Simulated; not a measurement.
# RuK, PBE: a self-consistent calculation at fixed positions

Program: an electronic-structure code (development build), plane waves with its own PAW datasets. The cell is a known structure type with other elements put in, then strained and with its atoms displaced. It was generated, and needn't be a real material.

## Input

Lengths are in Å, energies in eV and positions fractional. Keys for the starting density, mixing and convergence are left out.

```yaml
crystal:
  lattice:
    - [3.660302, 0.008635, 0.003974]
    - [0.008635, 3.688152, -0.023307]
    - [0.003974, -0.023307, 3.675282]
  atoms:
    - { symbol: Ru, position: [0.496424, 0.502666, 0.454974] }
    - { symbol: K, position: [0.051797, 0.986308, 0.022974] }
kpoints:
  mp_grid: { grid: [5, 5, 5], shift: [0.5, 0.0, 0.5] }
magnetization:
  spin_polarized: false
scf:
  occupations: { method: fermi_dirac }
  lower_state_search: "off"
hamiltonian:
  pseudopotentials: { kind: paw }
  xc: pbe
basis:
  ecutwfc: 420
```

## Result

- Free energy: -7412.0814 eV per cell, -3706.0407 eV per atom (its zero depends on the PAW datasets)
- Energy extrapolated to zero smearing: -7411.9680 eV per cell
- Valence electrons: 25
- k-points at the start of the run: 63
- Spin: not polarised

Electrons near each atom are the smooth valence density's integral over a sphere (radii in Å: Ru 1.40, K 1.40). The spheres may overlap, only waves up to 11 Å⁻¹ are summed, and the values aren't ionic charges.

| Atom | Electrons |
|---|---|
| Ru 1 | 14.71 |
| K 2 | 8.00 |

Long-wave Fourier components of the smooth valence density, as its integral over the cell times exp(-iG·r), in electrons:

| h k l | d, Å | Re | Im |
|---|---|---|---|
| 0 1 0 | 3.688 | -5.45 | 0.69 |
| 0 0 1 | 3.675 | -5.00 | -3.99 |
| 1 0 0 | 3.660 | -5.67 | -2.12 |
| 0 1 -1 | 2.620 | 12.3 | -1.51 |
| 1 1 0 | 2.604 | 12.6 | -0.98 |
| 1 0 1 | 2.596 | 11.8 | 0.56 |
| 1 -1 0 | 2.592 | 12.3 | -1.39 |
| 1 0 -1 | 2.591 | 12.3 | -2.92 |
| 0 1 1 | 2.587 | 12.3 | 1.95 |
| 1 1 -1 | 2.132 | -2.93 | 1.46 |
| 1 -1 1 | 2.129 | -3.31 | -3.81 |
| 1 1 1 | 2.117 | -3.10 | -3.07 |
| 1 -1 -1 | 2.108 | -3.04 | 0.68 |
| 0 2 0 | 1.844 | 7.53 | 0.26 |

This state isn't known to be the ground state.
